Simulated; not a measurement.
# BiAgIn2Cl6, PBE: a self-consistent calculation at fixed positions

Program: an electronic-structure code (development build), plane waves with its own PAW datasets. The cell is a slab in vacuum. It was generated, and needn't be a real material.

## Input

Lengths are in Å, energies in eV and positions fractional. Keys for the starting density, mixing and convergence are left out.

```yaml
crystal:
  lattice:
    - [6.831986, 0.0, 0.0]
    - [3.285531, 6.394111, 0.0]
    - [0.0, 0.0, 21.31212135]
  atoms:
    - { symbol: Bi, position: [0.045781, 0.066537, 0.39883407] }
    - { symbol: Ag, position: [0.73743, 0.736355, 0.52874013] }
    - { symbol: In, position: [0.036058, 0.054617, 0.5946721] }
    - { symbol: In, position: [0.351984, 0.405626, 0.45740278] }
    - { symbol: Cl, position: [0.5421, 0.058361, 0.59971158] }
    - { symbol: Cl, position: [0.873137, 0.44245, 0.45957383] }
    - { symbol: Cl, position: [0.030365, 0.623896, 0.60116594] }
    - { symbol: Cl, position: [0.344396, 0.91799, 0.46480716] }
    - { symbol: Cl, position: [0.862746, 0.919071, 0.47674749] }
    - { symbol: Cl, position: [0.553532, 0.563013, 0.60010433] }
kpoints:
  mp_grid: { grid: [3, 3, 1], shift: [0.5, 0.5, 0.0] }
magnetization:
  spin_polarized: false
scf:
  occupations: { method: fermi_dirac }
  lower_state_search: "off"
hamiltonian:
  pseudopotentials: { kind: paw }
  xc: pbe
efield:
  axis: 3
  dipole_correction: true
basis:
  ecutwfc: 420
```

## Result

- Free energy: -37662.5758 eV per cell, -3766.2576 eV per atom (its zero depends on the PAW datasets)
- Energy extrapolated to zero smearing: -37662.5189 eV per cell
- Valence electrons: 102
- k-points at the start of the run: 5
- Spin: not polarised

Electrons near each atom are the smooth valence density's integral over a sphere (radii in Å: Bi 1.40, Ag 1.40, In 1.40, Cl 1.28). The spheres may overlap, only waves up to 11 Å⁻¹ are summed, and the values aren't ionic charges.

| Atom | Electrons |
|---|---|
| Bi 1 | 12.84 |
| Ag 2 | 18.30 |
| In 3 | 11.17 |
| In 4 | 11.15 |
| Cl 5 | 6.13 |
| Cl 6 | 6.22 |
| Cl 7 | 6.18 |
| Cl 8 | 6.29 |
| Cl 9 | 6.37 |
| Cl 10 | 6.10 |

Long-wave Fourier components of the smooth valence density, as its integral over the cell times exp(-iG·r), in electrons:

| h k l | d, Å | Re | Im |
|---|---|---|---|
| 0 0 1 | 21.312 | -90.3 | 6.59 |
| 0 0 2 | 10.656 | 60.6 | -9.45 |
| 0 0 3 | 7.104 | -25.2 | 6.86 |
| 0 1 0 | 6.394 | 11.7 | 10.2 |
| 0 1 1 | 6.124 | -16.4 | -12.6 |
| 0 1 -1 | 6.124 | -1.17 | -8.91 |
| 1 0 0 | 6.077 | 13.7 | 8.44 |
| 1 1 0 | 5.974 | -3.07 | -6.79 |
| 1 0 1 | 5.844 | -17.4 | -12.7 |
| 1 0 -1 | 5.844 | -3.88 | -5.24 |
| 1 1 1 | 5.753 | 2.83 | -0.08 |
| 1 1 -1 | 5.753 | 7.87 | 10.3 |
| 0 1 2 | 5.483 | 14.6 | 14.1 |
| 0 1 -2 | 5.483 | -11.6 | 10.1 |

This state isn't known to be the ground state.
